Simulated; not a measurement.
# Ho2Sr2Cu2S6, a composed functional: a self-consistent calculation at fixed positions

Program: an electronic-structure code (development build), plane waves with its own PAW datasets. The cell is a known structure type with other elements put in, then strained and with its atoms displaced. It was generated, and needn't be a real material.

## Input

Lengths are in Å, energies in eV and positions fractional. Keys for the starting density, mixing and convergence are left out.

```yaml
crystal:
  lattice:
    - [4.004484, -0.004829, -0.000621]
    - [2.010213, -6.588996, 0.013329]
    - [0.001597, 0.021249, -10.287137]
  atoms:
    - { symbol: Ho, position: [0.971637, 0.012726, 0.007954] }
    - { symbol: Ho, position: [0.928021, 0.991613, 0.503923] }
    - { symbol: Sr, position: [0.691993, 0.51755, 0.757745] }
    - { symbol: Sr, position: [0.280626, 0.527618, 0.289371] }
    - { symbol: Cu, position: [0.500355, 0.076173, 0.746932] }
    - { symbol: Cu, position: [0.52615, 0.899087, 0.220963] }
    - { symbol: S, position: [0.332745, 0.301591, 0.94841] }
    - { symbol: S, position: [0.577381, 0.711254, 0.463539] }
    - { symbol: S, position: [0.551298, 0.728964, 0.077881] }
    - { symbol: S, position: [0.312338, 0.260485, 0.547492] }
    - { symbol: S, position: [0.090362, 0.84453, 0.757368] }
    - { symbol: S, position: [0.960374, 0.162009, 0.241389] }
kpoints:
  mp_grid: { grid: [5, 3, 2], shift: [0.5, 0.0, 0.0] }
magnetization:
  spin_polarized: false
scf:
  occupations: { method: fermi_dirac }
  lower_state_search: "off"
hamiltonian:
  pseudopotentials: { kind: paw }
  xc: { exchange: { slater: 0.84, pbe: 0.16 }, correlation: lyp }
basis:
  ecutwfc: 420
```

## Result

- Free energy: -47231.6099 eV per cell, -3935.9675 eV per atom (its zero depends on the PAW datasets)
- Energy extrapolated to zero smearing: -47230.8748 eV per cell
- Valence electrons: 136
- k-points at the start of the run: 16
- Spin: not polarised

Electrons near each atom are the smooth valence density's integral over a sphere (radii in Å: Ho 1.40, Sr 1.40, Cu 1.40, S 1.32). The spheres may overlap, only waves up to 11 Å⁻¹ are summed, and the values aren't ionic charges.

| Atom | Electrons |
|---|---|
| Ho 1 | 18.96 |
| Ho 2 | 18.94 |
| Sr 3 | 8.00 |
| Sr 4 | 8.06 |
| Cu 5 | 18.42 |
| Cu 6 | 19.03 |
| S 7 | 5.22 |
| S 8 | 5.32 |
| S 9 | 5.79 |
| S 10 | 5.29 |
| S 11 | 5.34 |
| S 12 | 5.28 |

Long-wave Fourier components of the smooth valence density, as its integral over the cell times exp(-iG·r), in electrons:

| h k l | d, Å | Re | Im |
|---|---|---|---|
| 0 0 1 | 10.287 | 1.20 | -0.41 |
| 0 1 0 | 6.587 | 53.1 | 4.07 |
| 0 1 -1 | 5.557 | -13.3 | -1.86 |
| 0 1 1 | 5.537 | 19.9 | 0.32 |
| 0 0 2 | 5.144 | -6.58 | -6.95 |
| 0 1 -2 | 4.062 | 6.80 | 7.68 |
| 0 1 2 | 4.046 | 13.6 | -15.8 |
| 1 1 0 | 3.834 | 3.13 | 5.10 |
| 1 0 0 | 3.829 | -8.92 | 7.12 |
| 1 1 -1 | 3.594 | 11.7 | -5.96 |
| 1 1 1 | 3.591 | -10.9 | -9.20 |
| 1 0 1 | 3.590 | -3.57 | -3.26 |
| 1 0 -1 | 3.587 | 1.59 | -1.35 |
| 0 0 3 | 3.429 | -7.87 | -4.82 |

This state isn't known to be the ground state.
